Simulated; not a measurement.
# TbSiPd3, PBE: a self-consistent calculation at fixed positions

Program: an electronic-structure code (development build), plane waves with its own PAW datasets. The cell is a known structure type with other elements put in, at an estimated volume. It was generated, and needn't be a real material.

## Input

Lengths are in Å, energies in eV and positions fractional. Keys for the starting density, mixing and convergence are left out.

```yaml
crystal:
  lattice:
    - [4.313967, 0.0, 0.0]
    - [0.0, 4.313967, 0.0]
    - [0.0, 0.0, 4.313967]
  atoms:
    - { symbol: Tb, position: [0.0, 0.0, 0.0] }
    - { symbol: Si, position: [0.5, 0.5, 0.5] }
    - { symbol: Pd, position: [0.0, 0.5, 0.5] }
    - { symbol: Pd, position: [0.5, 0.0, 0.5] }
    - { symbol: Pd, position: [0.5, 0.5, 0.0] }
kpoints:
  mp_grid: { grid: [4, 4, 4], shift: [0.5, 0.5, 0.5] }
magnetization:
  spin_polarized: false
scf:
  occupations: { method: fermi_dirac }
  lower_state_search: "off"
hamiltonian:
  pseudopotentials: { kind: paw }
  xc: pbe
basis:
  ecutwfc: 420
```

## Result

- Free energy: -31494.4559 eV per cell, -6298.8912 eV per atom (its zero depends on the PAW datasets)
- Energy extrapolated to zero smearing: -31493.9832 eV per cell
- Valence electrons: 77
- k-points at the start of the run: 4
- Spin: not polarised

Electrons near each atom are the smooth valence density's integral over a sphere (radii in Å: Tb 1.40, Si 1.40, Pd 1.40). The spheres may overlap, only waves up to 11 Å⁻¹ are summed, and the values aren't ionic charges.

| Atom | Electrons |
|---|---|
| Tb 1 | 16.90 |
| Si 2 | 5.49 |
| Pd 3 | 17.74 |
| Pd 4 | 17.74 |
| Pd 5 | 17.74 |

Long-wave Fourier components of the smooth valence density, as its integral over the cell times exp(-iG·r), in electrons:

| h k l | d, Å | Re | Im |
|---|---|---|---|
| 0 0 1 | 4.314 | -2.13 | 0.00 |
| 0 1 0 | 4.314 | -2.13 | 0.00 |
| 1 0 0 | 4.314 | -2.13 | 0.00 |
| 0 1 1 | 3.050 | 1.12 | 0.00 |
| 0 1 -1 | 3.050 | 1.12 | 0.00 |
| 1 0 1 | 3.050 | 1.12 | 0.00 |
| 1 0 -1 | 3.050 | 1.12 | 0.00 |
| 1 1 0 | 3.050 | 1.12 | 0.00 |
| 1 -1 0 | 3.050 | 1.12 | 0.00 |
| 1 1 1 | 2.491 | 38.7 | 0.00 |
| 1 1 -1 | 2.491 | 38.7 | 0.00 |
| 1 -1 1 | 2.491 | 38.7 | 0.00 |
| 1 -1 -1 | 2.491 | 38.7 | 0.00 |
| 0 0 2 | 2.157 | 33.3 | 0.00 |

This state isn't known to be the ground state.
